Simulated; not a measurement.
# RePt2, a composed functional: a self-consistent calculation at fixed positions

Program: an electronic-structure code (development build), plane waves with its own PAW datasets. The cell is a known structure type with other elements put in, at an estimated volume. It was generated, and needn't be a real material.

## Input

Lengths are in Å, energies in eV and positions fractional. Keys for the starting density, mixing and convergence are left out.

```yaml
crystal:
  lattice:
    - [0.0, 2.723603, 2.723603]
    - [2.723603, 0.0, 2.723603]
    - [2.723603, 2.723603, 0.0]
  atoms:
    - { symbol: Re, position: [0.0, 0.0, 0.0] }
    - { symbol: Pt, position: [0.25, 0.25, 0.25] }
    - { symbol: Pt, position: [0.75, 0.75, 0.75] }
kpoints:
  mp_grid: { grid: [3, 3, 3], shift: [0, 0, 0] }
magnetization:
  spin_polarized: false
scf:
  occupations: { method: fermi_dirac }
hamiltonian:
  pseudopotentials: { kind: paw }
  xc:
    exchange: pbe
    correlation: pbe
    exx: { coeff: 0.206, omega: 0.111 }
basis:
  ecutwfc: 420
```

## Result

The hybrid ran on the mesh above. Its free energy and density were then corrected to a 6×6×6 mesh, by adding the change that a PBE run showed between the two meshes.

- Free energy: -35912.4476 eV per cell, -11970.8159 eV per atom (its zero depends on the PAW datasets)
- Valence electrons: 51
- k-points at the start of the run: 4
- Spin: not polarised

Electrons near each atom are the smooth valence density's integral over a sphere (radii in Å: Re 1.40, Pt 1.40). The spheres may overlap, only waves up to 11 Å⁻¹ are summed, and the values aren't ionic charges.

| Atom | Electrons |
|---|---|
| Re 1 | 15.21 |
| Pt 2 | 18.07 |
| Pt 3 | 18.07 |

Long-wave Fourier components of the smooth valence density, as its integral over the cell times exp(-iG·r), in electrons:

| h k l | d, Å | Re | Im |
|---|---|---|---|
| 0 0 1 | 3.145 | 8.65 | 0.00 |
| 0 1 0 | 3.145 | 8.65 | 0.00 |
| 1 0 0 | 3.145 | 8.65 | 0.00 |
| 1 1 1 | 3.145 | 8.65 | 0.00 |
| 0 1 1 | 2.724 | -12.3 | 0.00 |
| 1 0 1 | 2.724 | -12.3 | 0.00 |
| 1 1 0 | 2.724 | -12.3 | 0.00 |
| 0 1 -1 | 1.926 | 16.1 | 0.00 |
| 1 0 -1 | 1.926 | 16.1 | 0.00 |
| 1 1 2 | 1.926 | 16.1 | 0.00 |
| 1 2 1 | 1.926 | 16.1 | 0.00 |
| 1 -1 0 | 1.926 | 16.1 | 0.00 |
| 2 1 1 | 1.926 | 16.1 | 0.00 |
| 0 1 2 | 1.642 | 2.82 | 0.00 |

This state isn't known to be the ground state.
